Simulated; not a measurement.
# In6Sn8Li2, PBEsol: a self-consistent calculation at fixed positions

Program: an electronic-structure code (development build), plane waves with its own PAW datasets. The cell is a known structure type with other elements put in, then strained and with its atoms displaced. It was generated, and needn't be a real material.

## Input

Lengths are in Å, energies in eV and positions fractional. Keys for the starting density, mixing and convergence are left out.

```yaml
crystal:
  lattice:
    - [4.682105, 0.001993, -0.015913]
    - [-2.339326, 4.037854, -0.000975]
    - [-0.07297, -0.047291, 21.516606]
  atoms:
    - { symbol: In, position: [0.363127, 0.698502, 0.345837] }
    - { symbol: In, position: [0.688478, 0.310676, 0.842968] }
    - { symbol: Sn, position: [0.989361, 0.993665, 0.028756] }
    - { symbol: Sn, position: [0.996704, 0.022098, 0.527941] }
    - { symbol: In, position: [0.969629, 0.022287, 0.174038] }
    - { symbol: In, position: [0.000968, 0.009911, 0.666634] }
    - { symbol: In, position: [0.286586, 0.64406, 0.486847] }
    - { symbol: In, position: [0.709182, 0.362702, 0.978542] }
    - { symbol: Sn, position: [0.609501, 0.305958, 0.415541] }
    - { symbol: Sn, position: [0.313751, 0.616143, 0.911837] }
    - { symbol: Sn, position: [0.034734, 0.053088, 0.298835] }
    - { symbol: Sn, position: [0.015079, 0.025414, 0.797679] }
    - { symbol: Sn, position: [0.675378, 0.348098, 0.129172] }
    - { symbol: Sn, position: [0.364829, 0.622694, 0.628591] }
    - { symbol: Li, position: [0.359562, 0.697549, 0.202112] }
    - { symbol: Li, position: [0.654774, 0.359795, 0.715835] }
kpoints:
  mp_grid: { grid: [5, 5, 1], shift: [0.5, 0.5, 0.0] }
magnetization:
  spin_polarized: false
scf:
  occupations: { method: fermi_dirac }
  lower_state_search: "off"
hamiltonian:
  pseudopotentials: { kind: paw }
  xc: pbesol
basis:
  ecutwfc: 420
```

## Result

- Free energy: -81154.7736 eV per cell, -5072.1734 eV per atom (its zero depends on the PAW datasets)
- Energy extrapolated to zero smearing: -81154.6623 eV per cell
- Valence electrons: 196
- k-points at the start of the run: 13
- Spin: not polarised

Electrons near each atom are the smooth valence density's integral over a sphere (radii in Å: In 1.40, Sn 1.40, Li 1.40). The spheres may overlap, only waves up to 11 Å⁻¹ are summed, and the values aren't ionic charges.

| Atom | Electrons |
|---|---|
| In 1 | 11.58 |
| In 2 | 11.62 |
| Sn 3 | 12.22 |
| Sn 4 | 12.29 |
| In 5 | 11.69 |
| In 6 | 11.68 |
| In 7 | 11.62 |
| In 8 | 11.61 |
| Sn 9 | 12.19 |
| Sn 10 | 12.21 |
| Sn 11 | 12.30 |
| Sn 12 | 12.31 |
| Sn 13 | 12.28 |
| Sn 14 | 12.34 |
| Li 15 | 2.68 |
| Li 16 | 2.65 |

Long-wave Fourier components of the smooth valence density, as its integral over the cell times exp(-iG·r), in electrons:

| h k l | d, Å | Re | Im |
|---|---|---|---|
| 0 0 1 | 21.516 | -0.85 | 0.77 |
| 0 0 2 | 10.758 | 10.8 | 7.48 |
| 0 0 3 | 7.172 | -1.97 | 1.92 |
| 0 0 4 | 5.379 | -12.9 | 2.12 |
| 0 0 5 | 4.303 | 1.06 | 1.11 |
| 1 0 0 | 4.052 | 19.0 | -0.33 |
| 1 -1 0 | 4.049 | 22.1 | 9.32 |
| 0 1 0 | 4.039 | 13.7 | -10.9 |
| 1 0 -1 | 3.988 | 3.09 | 23.0 |
| 1 -1 -1 | 3.982 | -0.38 | -20.9 |
| 1 -1 1 | 3.977 | -7.55 | -17.3 |
| 1 0 1 | 3.976 | 7.69 | 28.0 |
| 0 1 -1 | 3.973 | -1.42 | -13.4 |
| 0 1 1 | 3.966 | -4.72 | -22.2 |

This state isn't known to be the ground state.
